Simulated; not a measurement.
# Mn2Ge2O6, PBE: a self-consistent calculation at fixed positions

Program: an electronic-structure code (development build), plane waves with its own PAW datasets. The cell is strained, with displaced atoms. It was generated, and needn't be a real material.

## Input

Lengths are in Å, energies in eV and positions fractional. Keys for the starting density, mixing and convergence are left out.

```yaml
crystal:
  lattice:
    - [5.056356, 0.053619, 0.008378]
    - [-2.481742, 4.369348, -0.078277]
    - [-2.504723, 1.357123, 4.78897]
  atoms:
    - { symbol: Mn, position: [0.345858, 0.631477, 0.099889] }
    - { symbol: Mn, position: [0.629241, 0.378886, 0.900952] }
    - { symbol: Ge, position: [0.191153, 0.884612, 0.465442] }
    - { symbol: Ge, position: [0.838011, 0.164202, 0.573313] }
    - { symbol: O, position: [0.552666, 0.741636, 0.727026] }
    - { symbol: O, position: [0.141122, 0.025781, 0.697649] }
    - { symbol: O, position: [0.944207, 0.418903, 0.703018] }
    - { symbol: O, position: [0.459667, 0.231472, 0.258398] }
    - { symbol: O, position: [0.756187, 0.941895, 0.263922] }
    - { symbol: O, position: [0.000853, 0.580024, 0.264323] }
kpoints:
  mp_grid: { grid: [4, 4, 4], shift: [0.0, 0.0, 0.5] }
magnetization:
  spin_polarized: false
scf:
  occupations: { method: fermi_dirac }
  lower_state_search: "off"
hamiltonian:
  pseudopotentials: { kind: paw }
  xc: pbe
basis:
  ecutwfc: 420
```

## Result

- Free energy: -19783.3516 eV per cell, -1978.3352 eV per atom (its zero depends on the PAW datasets)
- Energy extrapolated to zero smearing: -19783.1389 eV per cell
- Valence electrons: 94
- k-points at the start of the run: 32
- Spin: not polarised

Electrons near each atom are the smooth valence density's integral over a sphere (radii in Å: Mn 1.40, Ge 1.40, O 0.95). The spheres may overlap, only waves up to 11 Å⁻¹ are summed, and the values aren't ionic charges.

| Atom | Electrons |
|---|---|
| Mn 1 | 14.29 |
| Mn 2 | 14.56 |
| Ge 3 | 13.88 |
| Ge 4 | 15.55 |
| O 5 | 5.74 |
| O 6 | 5.81 |
| O 7 | 6.04 |
| O 8 | 5.70 |
| O 9 | 5.62 |
| O 10 | 5.67 |

Long-wave Fourier components of the smooth valence density, as its integral over the cell times exp(-iG·r), in electrons:

| h k l | d, Å | Re | Im |
|---|---|---|---|
| 0 0 1 | 4.816 | -6.49 | 1.99 |
| 0 1 0 | 4.244 | -1.84 | -0.55 |
| 1 0 0 | 4.213 | -1.71 | 1.28 |
| 1 -1 -1 | 4.136 | 3.94 | -1.32 |
| 1 0 -1 | 3.795 | -9.93 | -2.51 |
| 1 -1 0 | 3.755 | -12.2 | -1.40 |
| 0 1 1 | 3.699 | -13.3 | 1.56 |
| 0 1 -1 | 2.837 | -33.6 | 1.80 |
| 1 0 1 | 2.779 | -29.9 | 3.60 |
| 1 -1 -2 | 2.750 | -33.4 | -6.49 |
| 1 1 0 | 2.558 | 27.0 | -4.20 |
| 2 -1 -1 | 2.528 | 26.0 | 4.74 |
| 1 -2 -1 | 2.511 | 19.2 | 8.49 |
| 1 0 -2 | 2.434 | 5.66 | -0.16 |

This state isn't known to be the ground state.
